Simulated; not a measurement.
# FeC2N2S, r2SCAN: a self-consistent calculation at fixed positions

Program: an electronic-structure code (development build), plane waves with its own PAW datasets. The cell is a crystal's, with a point defect. It was generated, and needn't be a real material.

## Input

Lengths are in Å, energies in eV and positions fractional. Keys for the starting density, mixing and convergence are left out.

```yaml
crystal:
  lattice:
    - [0.008755, 3.648233, -0.005996]
    - [5.193806, -1.811681, 0.00586]
    - [1.561968, 0.013289, -5.798312]
  atoms:
    - { symbol: Fe, position: [0.031891, 0.011817, 0.992787] }
    - { symbol: C, position: [0.772529, 0.510697, 0.796754] }
    - { symbol: C, position: [0.222519, 0.504411, 0.216471] }
    - { symbol: "N", position: [0.869573, 0.719889, 0.850589] }
    - { symbol: "N", position: [0.113598, 0.246572, 0.19476] }
    - { symbol: S, position: [0.403262, 0.786071, 0.266974] }
kpoints:
  mp_grid: { grid: [5, 4, 3], shift: [0.5, 0.0, 0.5] }
magnetization:
  spin_polarized: false
scf:
  occupations: { method: fermi_dirac, width: 0.0116 }
  lower_state_search: "off"
hamiltonian:
  pseudopotentials: { kind: paw }
  xc: r2scan
basis:
  ecutwfc: 500
```

## Result

- Free energy: -6658.4585 eV per cell, -1109.7431 eV per atom (its zero depends on the PAW datasets)
- Energy extrapolated to zero smearing: -6658.4585 eV per cell
- Valence electrons: 40
- k-points at the start of the run: 31
- Spin: not polarised

Electrons near each atom are the smooth valence density's integral over a sphere (radii in Å: Fe 1.40, C 1.06, N 1.02, S 1.32). The spheres may overlap, only waves up to 11 Å⁻¹ are summed, and the values aren't ionic charges.

| Atom | Electrons |
|---|---|
| Fe 1 | 15.57 |
| C 2 | 4.26 |
| C 3 | 4.25 |
| N 4 | 5.30 |
| N 5 | 4.92 |
| S 6 | 5.72 |

Long-wave Fourier components of the smooth valence density, as its integral over the cell times exp(-iG·r), in electrons:

| h k l | d, Å | Re | Im |
|---|---|---|---|
| 0 0 1 | 5.799 | 19.6 | -4.60 |
| 0 1 0 | 5.020 | 7.59 | 3.49 |
| 0 1 1 | 4.403 | 7.73 | -1.37 |
| 1 0 0 | 3.433 | 15.4 | -3.74 |
| 1 -1 0 | 3.425 | 13.7 | 0.05 |
| 0 1 -1 | 3.385 | 13.8 | 0.73 |
| 1 0 1 | 3.081 | 4.01 | 0.78 |
| 1 -1 -1 | 3.066 | 2.67 | -4.70 |
| 0 0 2 | 2.900 | 1.66 | 2.64 |
| 0 1 2 | 2.852 | 8.74 | -1.64 |
| 1 -1 1 | 2.844 | 22.7 | -0.63 |
| 1 0 -1 | 2.842 | 22.3 | -2.93 |
| 0 2 1 | 2.558 | 10.3 | 0.37 |
| 0 2 0 | 2.510 | 6.37 | -1.98 |

This state isn't known to be the ground state.
